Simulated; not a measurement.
# Gd2Bi4O8I2P, PBE: a self-consistent calculation at fixed positions

Program: an electronic-structure code (development build), plane waves with its own PAW datasets. The cell is a crystal's, with a point defect. It was generated, and needn't be a real material.

## Input

Lengths are in Å, energies in eV and positions fractional. Keys for the starting density, mixing and convergence are left out.

```yaml
crystal:
  lattice:
    - [7.952668, 0.016871, -0.071806]
    - [0.008436, 3.847638, 0.067347]
    - [3.888737, 0.17275, 9.068928]
  atoms:
    - { symbol: Gd, position: [0.977311, 0.010169, 0.998147] }
    - { symbol: Gd, position: [0.499546, 0.010712, 0.991843] }
    - { symbol: Bi, position: [0.357792, 0.5239, 0.73401] }
    - { symbol: Bi, position: [0.879414, 0.498799, 0.772977] }
    - { symbol: Bi, position: [0.111717, 0.470576, 0.243483] }
    - { symbol: Bi, position: [0.646101, 0.521236, 0.261522] }
    - { symbol: O, position: [0.350147, 0.034863, 0.81997] }
    - { symbol: O, position: [0.82262, 0.064849, 0.847046] }
    - { symbol: O, position: [0.08525, 0.556554, 0.847316] }
    - { symbol: O, position: [0.572524, 0.429212, 0.844009] }
    - { symbol: O, position: [0.202707, 0.026036, 0.141126] }
    - { symbol: O, position: [0.654269, 0.907962, 0.169515] }
    - { symbol: O, position: [0.452056, 0.49159, 0.127177] }
    - { symbol: O, position: [0.920158, 0.526751, 0.141641] }
    - { symbol: I, position: [0.257645, 0.029271, 0.513369] }
    - { symbol: I, position: [0.743801, 0.97128, 0.487663] }
    - { symbol: P, position: [0.984205, 0.607171, 0.504705] }
kpoints:
  mp_grid: { grid: [3, 5, 2], shift: [0.0, 0.5, 0.5] }
magnetization:
  spin_polarized: false
scf:
  occupations: { method: fermi_dirac }
  lower_state_search: "off"
hamiltonian:
  pseudopotentials: { kind: paw }
  xc: pbe
basis:
  ecutwfc: 420
```

## Result

- Free energy: -88552.2769 eV per cell, -5208.9575 eV per atom (its zero depends on the PAW datasets)
- Energy extrapolated to zero smearing: -88551.5238 eV per cell
- Valence electrons: 183
- k-points at the start of the run: 15
- Spin: not polarised

Electrons near each atom are the smooth valence density's integral over a sphere (radii in Å: Gd 1.40, Bi 1.40, O 0.95, I 1.40, P 1.39). The spheres may overlap, only waves up to 11 Å⁻¹ are summed, and the values aren't ionic charges.

| Atom | Electrons |
|---|---|
| Gd 1 | 16.03 |
| Gd 2 | 16.11 |
| Bi 3 | 13.07 |
| Bi 4 | 13.59 |
| Bi 5 | 13.05 |
| Bi 6 | 13.67 |
| O 7 | 5.76 |
| O 8 | 5.94 |
| O 9 | 5.85 |
| O 10 | 5.70 |
| O 11 | 5.74 |
| O 12 | 5.98 |
| O 13 | 5.63 |
| O 14 | 5.83 |
| I 15 | 15.16 |
| I 16 | 15.18 |
| P 17 | 4.84 |

Long-wave Fourier components of the smooth valence density, as its integral over the cell times exp(-iG·r), in electrons:

| h k l | d, Å | Re | Im |
|---|---|---|---|
| 0 0 1 | 9.099 | 24.1 | 2.48 |
| 1 0 0 | 7.337 | 2.74 | 3.73 |
| 1 0 1 | 7.237 | 5.57 | 2.13 |
| 1 0 -1 | 4.867 | -6.68 | 3.64 |
| 1 0 2 | 4.780 | -9.98 | 3.20 |
| 0 0 2 | 4.550 | -0.21 | 1.71 |
| 2 0 1 | 3.976 | 8.40 | 4.36 |
| 0 1 0 | 3.846 | 7.67 | -0.17 |
| 2 0 0 | 3.668 | 2.69 | 4.46 |
| 2 0 2 | 3.618 | 7.69 | 6.57 |
| 0 1 1 | 3.588 | 5.07 | -2.70 |
| 0 1 -1 | 3.498 | -2.13 | -5.12 |
| 1 1 1 | 3.422 | -1.54 | 8.18 |
| 1 -1 0 | 3.420 | -0.60 | -1.92 |

This state isn't known to be the ground state.
